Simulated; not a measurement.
# CuC2N2S2, r2SCAN +U: a self-consistent calculation at fixed positions

Program: an electronic-structure code (development build), plane waves with its own PAW datasets. The cell matches entry 1559345 of the Crystallography Open Database, at 0.966 times its volume per atom.

## Input

Lengths are in Å, energies in eV and positions fractional. Keys for the starting density, mixing and convergence are left out.

```yaml
crystal:
  lattice:
    - [3.87052277, 0.0, 0.0]
    - [-2.22926993, 5.127052, 0.0]
    - [0.51520189, 1.09226754, 5.87443821]
  atoms:
    - { symbol: Cu, position: [0.0, 0.0, 0.0], spin: -1.0 }
    - { symbol: C, position: [0.73998, 0.51547, 0.78756], spin: 0.6 }
    - { symbol: C, position: [0.26002, 0.48453, 0.21244], spin: 0.6 }
    - { symbol: "N", position: [0.12878, 0.28463, 0.15861], spin: 0.6 }
    - { symbol: "N", position: [0.87122, 0.71537, 0.84139], spin: 0.6 }
    - { symbol: S, position: [0.54961, 0.22294, 0.71543], spin: 0.6 }
    - { symbol: S, position: [0.45039, 0.77706, 0.28457], spin: 0.6 }
kpoints:
  mp_grid: { grid: [5, 4, 3], shift: [0.0, 0.5, 0.0] }
magnetization:
  spin_polarized: true
scf:
  occupations: { method: fermi_dirac }
  lower_state_search: "off"
hamiltonian:
  pseudopotentials: { kind: paw }
  xc: r2scan
  hubbard:
    projectors: all-electron-ortho-atomic
    sites: [{ species: Cu, l: d, u_eff: 4.73 }]
basis:
  ecutwfc: 500
```

## Result

- Free energy: -9713.1771 eV per cell, -1387.5967 eV per atom (its zero depends on the PAW datasets)
- Valence electrons: 49
- Spin: collinear
- Total spin moment of the cell: about -1.0 μB

Electrons near each atom are the smooth valence density's integral over a sphere (radii in Å: Cu 1.40, C 1.06, N 1.02, S 1.32). The spheres may overlap, only waves up to 11 Å⁻¹ are summed, and the values aren't ionic charges. The spin moments are the program's own, from other spheres that don't overlap.

| Atom | Electrons | Spin moment, μB |
|---|---|---|
| Cu 1 | 18.92 | -0.56 |
| C 2 | 4.99 | 0.00 |
| C 3 | 4.99 | 0.00 |
| N 4 | 5.50 | -0.04 |
| N 5 | 5.50 | -0.04 |
| S 6 | 5.67 | -0.05 |
| S 7 | 5.67 | -0.05 |

Eigenvalues of the Hubbard occupation matrices (spin up; spin down):

- Cu 1 3d: 0.49 0.99 0.99 0.99 1.00; 0.98 0.99 0.99 0.99 1.00

Long-wave Fourier components of the smooth valence density, as the integral over the cell of the density times exp(-iG·r), in electrons:

| h k l | d, Å | Re | Im |
|---|---|---|---|
| 0 0 1 | 5.874 | 21.8 | 0.00 |
| 0 1 0 | 5.041 | 10.3 | 0.00 |
| 0 1 1 | 4.226 | 14.0 | 0.00 |
| 1 -1 0 | 3.685 | 17.7 | 0.00 |
| 0 1 -1 | 3.521 | 13.5 | 0.00 |
| 1 0 0 | 3.508 | 14.1 | 0.00 |
| 1 0 1 | 3.237 | 7.97 | 0.00 |
| 1 -1 1 | 3.160 | 31.6 | 0.00 |
| 1 -1 -1 | 3.085 | 3.56 | 0.00 |
| 0 0 2 | 2.937 | 3.33 | 0.00 |
| 1 0 -1 | 2.828 | 26.7 | 0.00 |
| 0 1 2 | 2.767 | 9.77 | 0.00 |
| 1 -2 0 | 2.628 | 10.2 | 0.00 |
| 0 2 0 | 2.520 | 7.86 | 0.00 |

This state isn't known to be the ground state.
